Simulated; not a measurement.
# Mg2Ti2O6, PBE: a self-consistent calculation at fixed positions

Program: an electronic-structure code (development build), plane waves with its own PAW datasets. The cell is strained, with displaced atoms. It was generated, and needn't be a real material.

## Input

Lengths are in Å, energies in eV and positions fractional. Keys for the starting density, mixing and convergence are left out.

```yaml
crystal:
  lattice:
    - [2.382789, -4.270631, 0.017161]
    - [2.358932, -1.561612, -4.244193]
    - [5.553459, -0.051981, -0.003954]
  atoms:
    - { symbol: Mg, position: [0.610831, 0.665423, 0.074478] }
    - { symbol: Mg, position: [0.350586, 0.350345, 0.959166] }
    - { symbol: Ti, position: [0.840969, 0.85883, 0.445676] }
    - { symbol: Ti, position: [0.108897, 0.165833, 0.603465] }
    - { symbol: O, position: [0.102905, 0.770141, 0.745059] }
    - { symbol: O, position: [0.461958, 0.03304, 0.758144] }
    - { symbol: O, position: [0.726412, 0.473364, 0.735977] }
    - { symbol: O, position: [0.951325, 0.24564, 0.258777] }
    - { symbol: O, position: [0.525161, 0.979716, 0.261062] }
    - { symbol: O, position: [0.212037, 0.559732, 0.276323] }
kpoints:
  mp_grid: { grid: [5, 4, 4], shift: [0.0, 0.5, 0.0] }
magnetization:
  spin_polarized: false
scf:
  occupations: { method: fermi_dirac }
  lower_state_search: "off"
hamiltonian:
  pseudopotentials: { kind: paw }
  xc: pbe
basis:
  ecutwfc: 420
```

## Result

- Free energy: -12264.6516 eV per cell, -1226.4652 eV per atom (its zero depends on the PAW datasets)
- Energy extrapolated to zero smearing: -12264.6516 eV per cell
- Valence electrons: 80
- k-points at the start of the run: 40
- Spin: not polarised

Electrons near each atom are the smooth valence density's integral over a sphere (radii in Å: Mg 1.40, Ti 1.40, O 0.95). The spheres may overlap, only waves up to 11 Å⁻¹ are summed, and the values aren't ionic charges.

| Atom | Electrons |
|---|---|
| Mg 1 | 9.76 |
| Mg 2 | 10.28 |
| Ti 3 | 11.90 |
| Ti 4 | 12.06 |
| O 5 | 5.75 |
| O 6 | 5.79 |
| O 7 | 5.85 |
| O 8 | 5.74 |
| O 9 | 5.75 |
| O 10 | 5.82 |

Long-wave Fourier components of the smooth valence density, as the integral over the cell of the density times exp(-iG·r), in electrons:

| h k l | d, Å | Re | Im |
|---|---|---|---|
| 0 0 1 | 4.610 | -2.58 | 0.86 |
| 0 1 0 | 4.249 | 2.35 | 0.25 |
| 1 1 1 | 4.166 | 3.98 | 2.08 |
| 1 0 0 | 4.000 | -0.10 | -1.43 |
| 1 0 1 | 3.727 | -13.4 | -2.52 |
| 0 1 1 | 3.718 | -9.74 | 0.85 |
| 1 1 0 | 3.575 | -9.92 | -1.49 |
| 1 1 2 | 2.762 | -22.7 | 4.32 |
| 0 1 -1 | 2.747 | -17.1 | -1.82 |
| 1 0 -1 | 2.607 | -20.8 | -4.03 |
| 1 2 1 | 2.548 | 13.6 | -1.27 |
| 1 -1 0 | 2.519 | 11.8 | 4.08 |
| 2 1 1 | 2.440 | 16.7 | 3.29 |
| 1 0 2 | 2.386 | -1.36 | 1.37 |

This state isn't known to be the ground state.
